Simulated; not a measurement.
# ZrRu, revPBE: a self-consistent calculation at fixed positions

Program: an electronic-structure code (development build), plane waves with its own PAW datasets. The cell is a known structure type with other elements put in, then strained and with its atoms displaced. It was generated, and needn't be a real material.

## Input

Lengths are in Å, energies in eV and positions fractional. Keys for the starting density, mixing and convergence are left out.

```yaml
crystal:
  lattice:
    - [3.243439, -0.085225, 0.081522]
    - [-0.085225, 3.333766, -0.061263]
    - [0.081522, -0.061263, 3.260554]
  atoms:
    - { symbol: Zr, position: [0.442732, 0.502714, 0.530276] }
    - { symbol: Ru, position: [0.954289, 0.981589, 0.942328] }
kpoints:
  mp_grid: { grid: [6, 5, 6], shift: [0.5, 0.5, 0.0] }
magnetization:
  spin_polarized: false
scf:
  occupations: { method: fermi_dirac }
  lower_state_search: "off"
hamiltonian:
  pseudopotentials: { kind: paw }
  xc: revpbe
basis:
  ecutwfc: 420
```

## Result

- Free energy: -10073.5598 eV per cell, -5036.7799 eV per atom (its zero depends on the PAW datasets)
- Energy extrapolated to zero smearing: -10073.5430 eV per cell
- Valence electrons: 28
- k-points at the start of the run: 90
- Spin: not polarised

Electrons near each atom are the smooth valence density's integral over a sphere (radii in Å: Zr 1.40, Ru 1.40). The spheres may overlap, only waves up to 11 Å⁻¹ are summed, and the values aren't ionic charges.

| Atom | Electrons |
|---|---|
| Zr 1 | 10.24 |
| Ru 2 | 15.27 |

Long-wave Fourier components of the smooth valence density, as its integral over the cell times exp(-iG·r), in electrons:

| h k l | d, Å | Re | Im |
|---|---|---|---|
| 0 1 0 | 3.329 | 3.89 | 1.36 |
| 0 0 1 | 3.256 | 3.34 | 4.97 |
| 1 0 0 | 3.237 | 3.90 | 0.65 |
| 1 -1 0 | 2.382 | 11.3 | 2.84 |
| 0 1 -1 | 2.370 | 11.4 | -1.08 |
| 1 0 1 | 2.354 | 10.0 | 5.17 |
| 0 1 1 | 2.288 | 10.2 | 2.44 |
| 1 1 0 | 2.264 | 10.1 | 4.05 |
| 1 0 -1 | 2.242 | 10.1 | 1.49 |
| 1 -1 1 | 1.981 | 1.78 | 2.29 |
| 1 -1 -1 | 1.869 | 2.63 | -2.42 |
| 1 1 1 | 1.868 | 0.94 | 3.06 |
| 1 1 -1 | 1.850 | 2.64 | -1.15 |
| 0 2 0 | 1.664 | 5.87 | 0.84 |

This state isn't known to be the ground state.
